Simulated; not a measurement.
# SeRb2Cl6, r2SCAN: a self-consistent calculation at fixed positions

Program: an electronic-structure code (development build), plane waves with its own PAW datasets. The cell is a slab in vacuum. It was generated, and needn't be a real material.

## Input

Lengths are in Å, energies in eV and positions fractional. Keys for the starting density, mixing and convergence are left out.

```yaml
crystal:
  lattice:
    - [10.026046, 0.0, 0.0]
    - [-0.189939, 6.980223, 0.0]
    - [0.0, 0.0, 15.556677]
  atoms:
    - { symbol: Se, position: [0.119119, 0.87142, 0.055844] }
    - { symbol: Rb, position: [0.368341, 0.371418, 0.053521] }
    - { symbol: Rb, position: [0.870801, 0.379889, 0.054066] }
    - { symbol: Cl, position: [0.633007, 0.605568, 0.165298] }
    - { symbol: Cl, position: [0.131538, 0.113776, 0.160659] }
    - { symbol: Cl, position: [0.124749, 0.620673, 0.155439] }
    - { symbol: Cl, position: [0.636785, 0.133946, 0.169407] }
    - { symbol: Cl, position: [0.358189, 0.876695, 0.056822] }
    - { symbol: Cl, position: [0.882732, 0.874508, 0.052785] }
kpoints:
  mp_grid: { grid: [2, 3, 1], shift: [0.5, 0.5, 0.0] }
magnetization:
  spin_polarized: false
scf:
  occupations: { method: fermi_dirac }
  lower_state_search: "off"
hamiltonian:
  pseudopotentials: { kind: paw }
  xc: r2scan
basis:
  ecutwfc: 500
```

## Result

- Free energy: -18542.3277 eV per cell, -2060.2586 eV per atom (its zero depends on the PAW datasets)
- Energy extrapolated to zero smearing: -18542.1987 eV per cell
- Valence electrons: 76
- k-points at the start of the run: 3
- Spin: not polarised

Electrons near each atom are the smooth valence density's integral over a sphere (radii in Å: Se 1.40, Rb 1.40, Cl 1.28). The spheres may overlap, only waves up to 11 Å⁻¹ are summed, and the values aren't ionic charges.

| Atom | Electrons |
|---|---|
| Se 1 | 14.83 |
| Rb 2 | 7.44 |
| Rb 3 | 7.44 |
| Cl 4 | 6.04 |
| Cl 5 | 6.13 |
| Cl 6 | 6.14 |
| Cl 7 | 6.03 |
| Cl 8 | 6.16 |
| Cl 9 | 6.16 |

Long-wave Fourier components of the smooth valence density, as the integral over the cell of the density times exp(-iG·r), in electrons:

| h k l | d, Å | Re | Im |
|---|---|---|---|
| 0 0 1 | 15.557 | 57.9 | -39.5 |
| 1 0 0 | 10.022 | 12.0 | -10.4 |
| 1 0 1 | 8.425 | 8.62 | -14.1 |
| 1 0 -1 | 8.425 | 14.5 | -6.61 |
| 0 0 2 | 7.778 | 21.2 | -50.1 |
| 0 1 0 | 6.980 | 7.96 | 8.40 |
| 0 1 1 | 6.369 | 9.75 | 5.74 |
| 0 1 -1 | 6.369 | 5.01 | 10.8 |
| 1 0 2 | 6.145 | 2.64 | -16.6 |
| 1 0 -2 | 6.145 | 16.2 | -1.42 |
| 1 -1 0 | 5.802 | 0.08 | -16.6 |
| 1 1 0 | 5.656 | 15.4 | 0.75 |
| 1 -1 1 | 5.437 | -6.18 | -14.6 |
| 1 -1 -1 | 5.437 | 6.51 | -14.9 |

This state isn't known to be the ground state.
